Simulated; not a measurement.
# Pd4In2La4, r2SCAN: a self-consistent calculation at fixed positions

Program: an electronic-structure code (development build), plane waves with its own PAW datasets. The cell is a known structure type with other elements put in, at an estimated volume. It was generated, and needn't be a real material.

## Input

Lengths are in Å, energies in eV and positions fractional. Keys for the starting density, mixing and convergence are left out.

```yaml
crystal:
  lattice:
    - [5.092732, 2.970926, 0.0]
    - [5.092732, -2.970926, 0.0]
    - [1.876554, 0.0, -8.019635]
  atoms:
    - { symbol: Pd, position: [0.27382, 0.99836, 0.99744] }
    - { symbol: Pd, position: [0.00164, 0.72618, 0.50256] }
    - { symbol: Pd, position: [0.72618, 0.00164, 0.00256] }
    - { symbol: Pd, position: [0.99836, 0.27382, 0.49744] }
    - { symbol: In, position: [0.1312, 0.8688, 0.75] }
    - { symbol: In, position: [0.8688, 0.1312, 0.25] }
    - { symbol: La, position: [0.49302, 0.21062, 0.64778] }
    - { symbol: La, position: [0.78938, 0.50698, 0.85222] }
    - { symbol: La, position: [0.50698, 0.78938, 0.35222] }
    - { symbol: La, position: [0.21062, 0.49302, 0.14778] }
kpoints:
  mp_grid: { grid: [4, 4, 3], shift: [0.5, 0.5, 0.0] }
magnetization:
  spin_polarized: false
scf:
  occupations: { method: fermi_dirac }
  lower_state_search: "off"
hamiltonian:
  pseudopotentials: { kind: paw }
  xc: r2scan
basis:
  ecutwfc: 500
```

## Result

- Free energy: -64233.6091 eV per cell, -6423.3609 eV per atom (its zero depends on the PAW datasets)
- Energy extrapolated to zero smearing: -64233.4921 eV per cell
- Valence electrons: 142
- k-points at the start of the run: 16
- Spin: not polarised

Electrons near each atom are the smooth valence density's integral over a sphere (radii in Å: Pd 1.40, In 1.40, La 1.40). The spheres may overlap, only waves up to 11 Å⁻¹ are summed, and the values aren't ionic charges.

| Atom | Electrons |
|---|---|
| Pd 1 | 17.40 |
| Pd 2 | 17.40 |
| Pd 3 | 17.40 |
| Pd 4 | 17.40 |
| In 5 | 11.65 |
| In 6 | 11.65 |
| La 7 | 8.19 |
| La 8 | 8.19 |
| La 9 | 8.19 |
| La 10 | 8.19 |

Long-wave Fourier components of the smooth valence density, as the integral over the cell of the density times exp(-iG·r), in electrons:

| h k l | d, Å | Re | Im |
|---|---|---|---|
| 0 1 0 | 5.097 | 29.4 | 0.00 |
| 1 0 0 | 5.097 | 29.4 | 0.00 |
| 1 1 0 | 4.959 | 4.05 | 0.00 |
| 0 1 1 | 4.550 | 18.8 | 0.00 |
| 1 0 1 | 4.550 | -18.8 | 0.00 |
| 0 1 -1 | 4.090 | 29.1 | 0.00 |
| 1 0 -1 | 4.090 | -29.1 | 0.00 |
| 0 0 2 | 4.010 | 30.6 | 0.00 |
| 1 1 2 | 3.537 | -2.74 | 0.00 |
| 0 1 2 | 3.348 | 3.89 | 0.00 |
| 1 0 2 | 3.348 | 3.89 | 0.00 |
| 0 1 -2 | 2.986 | 18.2 | 0.00 |
| 1 0 -2 | 2.986 | 18.2 | 0.00 |
| 1 -1 0 | 2.971 | -11.8 | 0.00 |

This state isn't known to be the ground state.
